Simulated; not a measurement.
# BiAgCs2Cl6, a composed functional: a self-consistent calculation at fixed positions

Program: an electronic-structure code (development build), plane waves with its own PAW datasets. The cell is a known structure type with other elements put in, at an estimated volume. It was generated, and needn't be a real material.

## Input

Lengths are in Å, energies in eV and positions fractional. Keys for the starting density, mixing and convergence are left out.

```yaml
crystal:
  lattice:
    - [0.0, 5.44499, 5.44499]
    - [5.44499, 0.0, 5.44499]
    - [5.44499, 5.44499, 0.0]
  atoms:
    - { symbol: Bi, position: [0.0, 0.0, 0.0] }
    - { symbol: Ag, position: [0.5, 0.5, 0.5] }
    - { symbol: Cs, position: [0.25, 0.25, 0.25] }
    - { symbol: Cs, position: [0.75, 0.75, 0.75] }
    - { symbol: Cl, position: [0.25055, 0.74945, 0.25055] }
    - { symbol: Cl, position: [0.25055, 0.74945, 0.74945] }
    - { symbol: Cl, position: [0.74945, 0.25055, 0.74945] }
    - { symbol: Cl, position: [0.74945, 0.25055, 0.25055] }
    - { symbol: Cl, position: [0.25055, 0.25055, 0.74945] }
    - { symbol: Cl, position: [0.74945, 0.74945, 0.25055] }
kpoints:
  mp_grid: { grid: [2, 2, 2], shift: [0, 0, 0] }
magnetization:
  spin_polarized: false
scf:
  occupations: { method: fermi_dirac }
hamiltonian:
  pseudopotentials: { kind: paw }
  xc:
    exchange: hjs_pbesol
    correlation: pbesol
    exx: { coeff: 0.265, omega: 0.208 }
basis:
  ecutwfc: 420
```

## Result

The hybrid ran on the mesh above. Its free energy and density were then corrected to a 3×3×3 mesh, by adding the change that a PBEsol run showed between the two meshes.

- Free energy: -37481.8320 eV per cell, -3748.1832 eV per atom (its zero depends on the PAW datasets)
- Valence electrons: 94
- k-points at the start of the run: 3
- Spin: not polarised

Electrons near each atom are the smooth valence density's integral over a sphere (radii in Å: Bi 1.40, Ag 1.40, Cs 1.40, Cl 1.28). The spheres may overlap, only waves up to 11 Å⁻¹ are summed, and the values aren't ionic charges.

| Atom | Electrons |
|---|---|
| Bi 1 | 12.51 |
| Ag 2 | 17.88 |
| Cs 3 | 6.67 |
| Cs 4 | 6.67 |
| Cl 5 | 6.21 |
| Cl 6 | 6.21 |
| Cl 7 | 6.21 |
| Cl 8 | 6.21 |
| Cl 9 | 6.21 |
| Cl 10 | 6.21 |

Long-wave Fourier components of the smooth valence density, as its integral over the cell times exp(-iG·r), in electrons:

| h k l | d, Å | Re | Im |
|---|---|---|---|
| 0 0 1 | 6.287 | -4.81 | 0.00 |
| 0 1 0 | 6.287 | -4.81 | 0.00 |
| 1 0 0 | 6.287 | -4.81 | 0.00 |
| 1 1 1 | 6.287 | -4.81 | 0.00 |
| 0 1 1 | 5.445 | 27.5 | 0.00 |
| 1 0 1 | 5.445 | 27.5 | 0.00 |
| 1 1 0 | 5.445 | 27.5 | 0.00 |
| 0 1 -1 | 3.850 | 23.7 | 0.00 |
| 1 0 -1 | 3.850 | 23.7 | 0.00 |
| 1 1 2 | 3.850 | 23.7 | 0.00 |
| 1 2 1 | 3.850 | 23.7 | 0.00 |
| 1 -1 0 | 3.850 | 23.7 | 0.00 |
| 2 1 1 | 3.850 | 23.7 | 0.00 |
| 0 1 2 | 3.284 | -4.92 | 0.00 |

This state isn't known to be the ground state.
